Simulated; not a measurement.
# Mn2Li2O4, r2SCAN: a self-consistent calculation at fixed positions

Program: an electronic-structure code (development build), plane waves with its own PAW datasets. The cell is strained, with displaced atoms. It was generated, and needn't be a real material.

## Input

Lengths are in Å, energies in eV and positions fractional. Keys for the starting density, mixing and convergence are left out.

```yaml
crystal:
  lattice:
    - [2.821742, 0.007684, 0.017884]
    - [0.015771, 5.841854, 0.019702]
    - [0.029149, 0.015646, 4.646001]
  atoms:
    - { symbol: Mn, position: [0.222964, 0.667338, 0.248878] }
    - { symbol: Mn, position: [0.738129, 0.366136, 0.736909] }
    - { symbol: Li, position: [0.264204, 0.126817, 0.262321] }
    - { symbol: Li, position: [0.82295, 0.877243, 0.763023] }
    - { symbol: O, position: [0.263602, 0.160295, 0.748294] }
    - { symbol: O, position: [0.769918, 0.847564, 0.200933] }
    - { symbol: O, position: [0.247085, 0.597012, 0.769761] }
    - { symbol: O, position: [0.787579, 0.406289, 0.232597] }
kpoints:
  mp_grid: { grid: [6, 3, 4], shift: [0.0, 0.5, 0.0] }
magnetization:
  spin_polarized: false
scf:
  occupations: { method: gaussian, width: 0.126 }
  lower_state_search: "off"
hamiltonian:
  pseudopotentials: { kind: paw }
  xc: r2scan
basis:
  ecutwfc: 500
```

## Result

- Free energy: -10493.4514 eV per cell, -1311.6814 eV per atom (its zero depends on the PAW datasets)
- Energy extrapolated to zero smearing: -10493.4127 eV per cell
- Valence electrons: 60
- k-points at the start of the run: 38
- Spin: not polarised

Electrons near each atom are the smooth valence density's integral over a sphere (radii in Å: Mn 1.40, Li 1.40, O 0.95). The spheres may overlap, only waves up to 11 Å⁻¹ are summed, and the values aren't ionic charges.

| Atom | Electrons |
|---|---|
| Mn 1 | 15.65 |
| Mn 2 | 15.36 |
| Li 3 | 3.00 |
| Li 4 | 3.19 |
| O 5 | 5.76 |
| O 6 | 5.85 |
| O 7 | 5.70 |
| O 8 | 5.65 |

Long-wave Fourier components of the smooth valence density, as the integral over the cell of the density times exp(-iG·r), in electrons:

| h k l | d, Å | Re | Im |
|---|---|---|---|
| 0 1 0 | 5.842 | -15.0 | 1.49 |
| 0 0 1 | 4.646 | 1.93 | 0.23 |
| 0 1 1 | 3.648 | 18.5 | 0.52 |
| 0 1 -1 | 3.624 | -17.4 | 4.17 |
| 0 2 0 | 2.921 | -6.52 | 1.42 |
| 1 0 0 | 2.821 | 2.86 | -0.27 |
| 1 1 0 | 2.546 | 9.72 | 1.19 |
| 1 -1 0 | 2.535 | -10.9 | -4.24 |
| 0 2 1 | 2.480 | -5.91 | 3.72 |
| 0 2 -1 | 2.465 | 5.96 | -2.59 |
| 1 0 1 | 2.425 | -5.62 | -2.30 |
| 1 0 -1 | 2.398 | 6.40 | 3.46 |
| 0 0 2 | 2.323 | -34.0 | -3.10 |
| 1 1 1 | 2.246 | 4.83 | 2.41 |

This state isn't known to be the ground state. Spin polarisation was switched off, and a magnetic state may lie much lower.
